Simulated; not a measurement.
# B2Cd2P4, PBE: a self-consistent calculation at fixed positions

Program: an electronic-structure code (development build), plane waves with its own PAW datasets. The cell is a known structure type with other elements put in, then strained and with its atoms displaced. It was generated, and needn't be a real material.

## Input

Lengths are in Å, energies in eV and positions fractional. Keys for the starting density, mixing and convergence are left out.

```yaml
crystal:
  lattice:
    - [0.122875, 5.476482, -0.077927]
    - [5.324045, 0.122875, -0.085341]
    - [2.803514, 2.872777, -5.047679]
  atoms:
    - { symbol: B, position: [0.526244, 0.526291, 0.004627] }
    - { symbol: B, position: [0.252008, 0.780629, 0.495059] }
    - { symbol: Cd, position: [0.989591, 0.011225, 0.984463] }
    - { symbol: Cd, position: [0.775921, 0.30634, 0.460138] }
    - { symbol: P, position: [0.391923, 0.409163, 0.738835] }
    - { symbol: P, position: [0.550557, 0.092831, 0.290868] }
    - { symbol: P, position: [0.896042, 0.882533, 0.706373] }
    - { symbol: P, position: [0.160298, 0.642667, 0.265569] }
kpoints:
  mp_grid: { grid: [4, 4, 4], shift: [0.5, 0.0, 0.0] }
magnetization:
  spin_polarized: false
scf:
  occupations: { method: fermi_dirac }
  lower_state_search: "off"
hamiltonian:
  pseudopotentials: { kind: paw }
  xc: pbe
basis:
  ecutwfc: 420
```

## Result

- Free energy: -19840.1816 eV per cell, -2480.0227 eV per atom (its zero depends on the PAW datasets)
- Energy extrapolated to zero smearing: -19840.1209 eV per cell
- Valence electrons: 66
- k-points at the start of the run: 32
- Spin: not polarised

Electrons near each atom are the smooth valence density's integral over a sphere (radii in Å: B 1.15, Cd 1.40, P 1.39). The spheres may overlap, only waves up to 11 Å⁻¹ are summed, and the values aren't ionic charges.

| Atom | Electrons |
|---|---|
| B 1 | 2.40 |
| B 2 | 2.94 |
| Cd 3 | 19.03 |
| Cd 4 | 19.26 |
| P 5 | 4.55 |
| P 6 | 4.75 |
| P 7 | 4.73 |
| P 8 | 4.68 |

Long-wave Fourier components of the smooth valence density, as its integral over the cell times exp(-iG·r), in electrons:

| h k l | d, Å | Re | Im |
|---|---|---|---|
| 0 0 1 | 4.963 | -1.92 | -2.65 |
| 1 0 1 | 4.848 | 14.4 | -10.6 |
| 0 1 1 | 4.750 | 15.5 | 14.0 |
| 1 0 0 | 4.736 | 15.9 | 13.9 |
| 0 1 0 | 4.628 | 9.53 | -13.1 |
| 1 1 1 | 3.902 | 0.00 | 5.59 |
| 1 -1 0 | 3.731 | 0.24 | -1.46 |
| 1 1 2 | 3.133 | 29.8 | -5.67 |
| 1 1 0 | 3.005 | 28.0 | -0.90 |
| 1 -1 -1 | 2.986 | 29.6 | -6.65 |
| 1 -1 1 | 2.978 | 27.4 | 15.9 |
| 1 0 2 | 2.867 | 8.17 | 14.7 |
| 0 1 2 | 2.849 | 14.5 | -10.2 |
| 1 0 -1 | 2.797 | 7.41 | -11.6 |

This state isn't known to be the ground state.
